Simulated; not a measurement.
# Sn11O24, PBE +U: a self-consistent calculation at fixed positions

Program: an electronic-structure code (development build), plane waves with its own PAW datasets. The cell is a crystal's, with a point defect. It was generated, and needn't be a real material.

## Input

Lengths are in Å, energies in eV and positions fractional. Keys for the starting density, mixing and convergence are left out.

```yaml
crystal:
  lattice:
    - [4.78064434, 4.78064434, 0.0]
    - [-4.78064434, 4.78064434, 0.0]
    - [0.0, 0.0, 9.4656758]
  atoms:
    - { symbol: Sn, position: [0.0, 0.0, 0.333333333] }
    - { symbol: Sn, position: [0.0, 0.0, 0.666666667] }
    - { symbol: Sn, position: [0.5, 0.5, 0.0] }
    - { symbol: Sn, position: [0.5, 0.5, 0.333333333] }
    - { symbol: Sn, position: [0.5, 0.5, 0.666666667] }
    - { symbol: Sn, position: [0.5, 0.0, 0.166666667] }
    - { symbol: Sn, position: [0.5, 0.0, 0.5] }
    - { symbol: Sn, position: [0.5, 0.0, 0.833333333] }
    - { symbol: Sn, position: [0.0, 0.5, 0.166666667] }
    - { symbol: Sn, position: [0.0, 0.5, 0.5] }
    - { symbol: Sn, position: [0.0, 0.5, 0.833333333] }
    - { symbol: O, position: [0.304, 0.0, 0.0] }
    - { symbol: O, position: [0.304, 0.0, 0.333333333] }
    - { symbol: O, position: [0.304, 0.0, 0.666666667] }
    - { symbol: O, position: [0.804, 0.5, 0.0] }
    - { symbol: O, position: [0.804, 0.5, 0.333333333] }
    - { symbol: O, position: [0.804, 0.5, 0.666666667] }
    - { symbol: O, position: [0.696, 0.0, 0.0], spin: 1.0 }
    - { symbol: O, position: [0.696, 0.0, 0.333333333] }
    - { symbol: O, position: [0.696, 0.0, 0.666666667] }
    - { symbol: O, position: [0.196, 0.5, 0.0] }
    - { symbol: O, position: [0.196, 0.5, 0.333333333] }
    - { symbol: O, position: [0.196, 0.5, 0.666666667] }
    - { symbol: O, position: [0.5, 0.696, 0.166666667] }
    - { symbol: O, position: [0.5, 0.696, 0.5] }
    - { symbol: O, position: [0.5, 0.696, 0.833333333] }
    - { symbol: O, position: [0.0, 0.196, 0.166666667] }
    - { symbol: O, position: [0.0, 0.196, 0.5] }
    - { symbol: O, position: [0.0, 0.196, 0.833333333] }
    - { symbol: O, position: [0.5, 0.304, 0.166666667] }
    - { symbol: O, position: [0.5, 0.304, 0.5] }
    - { symbol: O, position: [0.5, 0.304, 0.833333333] }
    - { symbol: O, position: [0.0, 0.804, 0.166666667], spin: 1.0 }
    - { symbol: O, position: [0.0, 0.804, 0.5] }
    - { symbol: O, position: [0.0, 0.804, 0.833333333] }
kpoints:
  mp_grid: { grid: [3, 3, 2], shift: [0.0, 0.0, 0.5] }
magnetization:
  spin_polarized: true
scf:
  occupations: { method: fermi_dirac }
hamiltonian:
  pseudopotentials: { kind: paw }
  xc: pbe
  hubbard:
    projectors: all-electron-ortho-atomic
    sites: [{ species: O, l: p, u_eff: 5.61 }]
basis:
  ecutwfc: 420
total_charge: -2
```

## Result

- Free energy: -79805.7518 eV per cell, -2280.1643 eV per atom (its zero depends on the PAW datasets)
- Energy extrapolated to zero smearing: -79805.7508 eV per cell
- Valence electrons: 300
- k-points at the start of the run: 9
- Spin: collinear

Electrons near each atom are the smooth valence density's integral over a sphere (radii in Å: Sn 1.40, O 0.95). The spheres may overlap, only waves up to 11 Å⁻¹ are summed, and the values aren't ionic charges. The spin moments are the program's own, from other spheres that don't overlap.

| Atom | Electrons | Spin moment, μB |
|---|---|---|
| Sn 1 | 12.67 | 0.00 |
| Sn 2 | 12.67 | 0.00 |
| Sn 3 | 12.66 | 0.00 |
| Sn 4 | 12.68 | 0.00 |
| Sn 5 | 12.67 | 0.00 |
| Sn 6 | 12.69 | -0.02 |
| Sn 7 | 12.68 | 0.00 |
| Sn 8 | 12.66 | -0.01 |
| Sn 9 | 12.69 | 0.00 |
| Sn 10 | 12.67 | 0.00 |
| Sn 11 | 12.70 | 0.00 |
| O 12 | 5.59 | 0.52 |
| O 13 | 5.86 | 0.00 |
| O 14 | 5.86 | 0.00 |
| O 15 | 5.86 | 0.00 |
| O 16 | 5.87 | 0.00 |
| O 17 | 5.87 | 0.00 |
| O 18 | 5.59 | 0.52 |
| O 19 | 5.86 | 0.00 |
| O 20 | 5.86 | 0.00 |
| O 21 | 5.86 | 0.00 |
| O 22 | 5.87 | 0.00 |
| O 23 | 5.87 | 0.00 |
| O 24 | 5.87 | -0.01 |
| O 25 | 5.87 | 0.00 |
| O 26 | 5.86 | -0.01 |
| O 27 | 5.72 | 0.02 |
| O 28 | 5.87 | 0.00 |
| O 29 | 5.72 | 0.02 |
| O 30 | 5.86 | -0.01 |
| O 31 | 5.87 | 0.00 |
| O 32 | 5.86 | -0.01 |
| O 33 | 5.51 | 0.82 |
| O 34 | 5.86 | 0.00 |
| O 35 | 5.73 | 0.02 |

Long-wave Fourier components of the smooth valence density, as its integral over the cell times exp(-iG·r), in electrons:

| h k l | d, Å | Re | Im |
|---|---|---|---|
| 0 0 1 | 9.466 | -12.7 | 0.28 |
| 0 1 0 | 6.761 | -11.9 | -0.30 |
| 1 0 0 | 6.761 | -11.6 | 0.00 |
| 0 1 1 | 5.502 | -11.5 | -0.06 |
| 0 1 -1 | 5.502 | -10.9 | -0.24 |
| 1 0 1 | 5.502 | -11.0 | 0.31 |
| 1 0 -1 | 5.502 | -11.0 | -0.31 |
| 1 1 0 | 4.781 | -10.5 | -0.32 |
| 1 -1 0 | 4.781 | -10.5 | 0.32 |
| 0 0 2 | 4.733 | -10.6 | 0.28 |
| 1 1 1 | 4.267 | -10.2 | -0.05 |
| 1 1 -1 | 4.267 | -9.68 | -0.20 |
| 1 -1 1 | 4.267 | -9.68 | 0.20 |
| 1 -1 -1 | 4.267 | -10.2 | 0.05 |

This state isn't known to be the ground state.
